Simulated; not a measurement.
# LuPb, PBEsol: a self-consistent calculation at fixed positions

Program: an electronic-structure code (development build), plane waves with its own PAW datasets. The cell is a known structure type with other elements put in, at an estimated volume. It was generated, and needn't be a real material.

## Input

Lengths are in Å, energies in eV and positions fractional. Keys for the starting density, mixing and convergence are left out.

```yaml
crystal:
  lattice:
    - [0.0, 3.125048, 3.125048]
    - [3.125048, 0.0, 3.125048]
    - [3.125048, 3.125048, 0.0]
  atoms:
    - { symbol: Lu, position: [0.0, 0.0, 0.0] }
    - { symbol: Pb, position: [0.5, 0.5, 0.5] }
kpoints:
  mp_grid: { grid: [5, 5, 5], shift: [0.0, 0.0, 0.0] }
magnetization:
  spin_polarized: false
scf:
  occupations: { method: fermi_dirac }
  lower_state_search: "off"
hamiltonian:
  pseudopotentials: { kind: paw }
  xc: pbesol
basis:
  ecutwfc: 420
```

## Result

- Free energy: -26366.8900 eV per cell, -13183.4450 eV per atom (its zero depends on the PAW datasets)
- Energy extrapolated to zero smearing: -26366.8633 eV per cell
- Valence electrons: 39
- k-points at the start of the run: 10
- Spin: not polarised

Electrons near each atom are the smooth valence density's integral over a sphere (radii in Å: Lu 1.40, Pb 1.40). The spheres may overlap, only waves up to 11 Å⁻¹ are summed, and the values aren't ionic charges.

| Atom | Electrons |
|---|---|
| Lu 1 | 22.78 |
| Pb 2 | 12.23 |

Long-wave Fourier components of the smooth valence density, as its integral over the cell times exp(-iG·r), in electrons:

| h k l | d, Å | Re | Im |
|---|---|---|---|
| 1 1 1 | 3.608 | 9.91 | 0.00 |
| 0 0 1 | 3.608 | 9.91 | 0.00 |
| 0 1 0 | 3.608 | 9.91 | 0.00 |
| 1 0 0 | 3.608 | 9.91 | 0.00 |
| 0 1 1 | 3.125 | 25.3 | 0.00 |
| 1 0 1 | 3.125 | 25.3 | 0.00 |
| 1 1 0 | 3.125 | 25.3 | 0.00 |
| 1 2 1 | 2.210 | 18.8 | 0.00 |
| 2 1 1 | 2.210 | 18.8 | 0.00 |
| 0 1 -1 | 2.210 | 18.8 | 0.00 |
| 1 0 -1 | 2.210 | 18.8 | 0.00 |
| 1 1 2 | 2.210 | 18.8 | 0.00 |
| 1 -1 0 | 2.210 | 18.8 | 0.00 |
| 1 2 2 | 1.885 | 8.08 | 0.00 |

This state isn't known to be the ground state.
